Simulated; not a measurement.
# Gd2Bi2Pd4, PBE: a self-consistent calculation at fixed positions

Program: an electronic-structure code (development build), plane waves with its own PAW datasets. The cell is disordered. It was generated, and needn't be a real material.

## Input

Lengths are in Å, energies in eV and positions fractional. Keys for the starting density, mixing and convergence are left out.

```yaml
crystal:
  lattice:
    - [5.240248, -0.578494, 0.836244]
    - [1.009652, 5.194868, -0.555417]
    - [0.389334, 1.106351, 6.282156]
  atoms:
    - { symbol: Gd, position: [0.456443, 0.911524, 0.293181] }
    - { symbol: Gd, position: [0.890126, 0.146863, 0.513051] }
    - { symbol: Bi, position: [0.009418, 0.622582, 0.237682] }
    - { symbol: Bi, position: [0.932815, 0.033348, 0.972715] }
    - { symbol: Pd, position: [0.625663, 0.43293, 0.09251] }
    - { symbol: Pd, position: [0.273835, 0.661859, 0.835527] }
    - { symbol: Pd, position: [0.37506, 0.397265, 0.497264] }
    - { symbol: Pd, position: [0.429455, 0.117712, 0.853724] }
kpoints:
  mp_grid: { grid: [4, 4, 3], shift: [0.0, 0.0, 0.5] }
magnetization:
  spin_polarized: false
scf:
  occupations: { method: fermi_dirac }
  lower_state_search: "off"
hamiltonian:
  pseudopotentials: { kind: paw }
  xc: pbe
basis:
  ecutwfc: 420
```

## Result

- Free energy: -71336.1539 eV per cell, -8917.0192 eV per atom (its zero depends on the PAW datasets)
- Energy extrapolated to zero smearing: -71335.2985 eV per cell
- Valence electrons: 138
- k-points at the start of the run: 26
- Spin: not polarised

Electrons near each atom are the smooth valence density's integral over a sphere (radii in Å: Gd 1.40, Bi 1.40, Pd 1.40). The spheres may overlap, only waves up to 11 Å⁻¹ are summed, and the values aren't ionic charges.

| Atom | Electrons |
|---|---|
| Gd 1 | 16.02 |
| Gd 2 | 15.96 |
| Bi 3 | 13.13 |
| Bi 4 | 13.14 |
| Pd 5 | 17.38 |
| Pd 6 | 17.32 |
| Pd 7 | 17.39 |
| Pd 8 | 17.38 |

Long-wave Fourier components of the smooth valence density, as its integral over the cell times exp(-iG·r), in electrons:

| h k l | d, Å | Re | Im |
|---|---|---|---|
| 0 0 1 | 6.254 | 9.33 | -6.49 |
| 0 1 0 | 5.298 | 1.09 | -11.1 |
| 1 0 0 | 5.229 | -18.4 | -12.4 |
| 1 0 1 | 4.452 | 13.6 | 2.34 |
| 0 1 1 | 4.183 | 10.7 | 19.5 |
| 0 1 -1 | 3.916 | -7.06 | 2.75 |
| 1 1 0 | 3.818 | 20.8 | 15.2 |
| 1 0 -1 | 3.680 | -19.7 | 5.94 |
| 1 -1 0 | 3.632 | -9.06 | 0.60 |
| 1 1 1 | 3.571 | -5.65 | 5.74 |
| 1 -1 1 | 3.266 | -15.1 | -18.1 |
| 0 0 2 | 3.127 | 8.76 | 17.0 |
| 1 -1 -1 | 3.029 | 1.40 | -23.8 |
| 1 1 -1 | 3.017 | 15.6 | -12.7 |

This state isn't known to be the ground state.
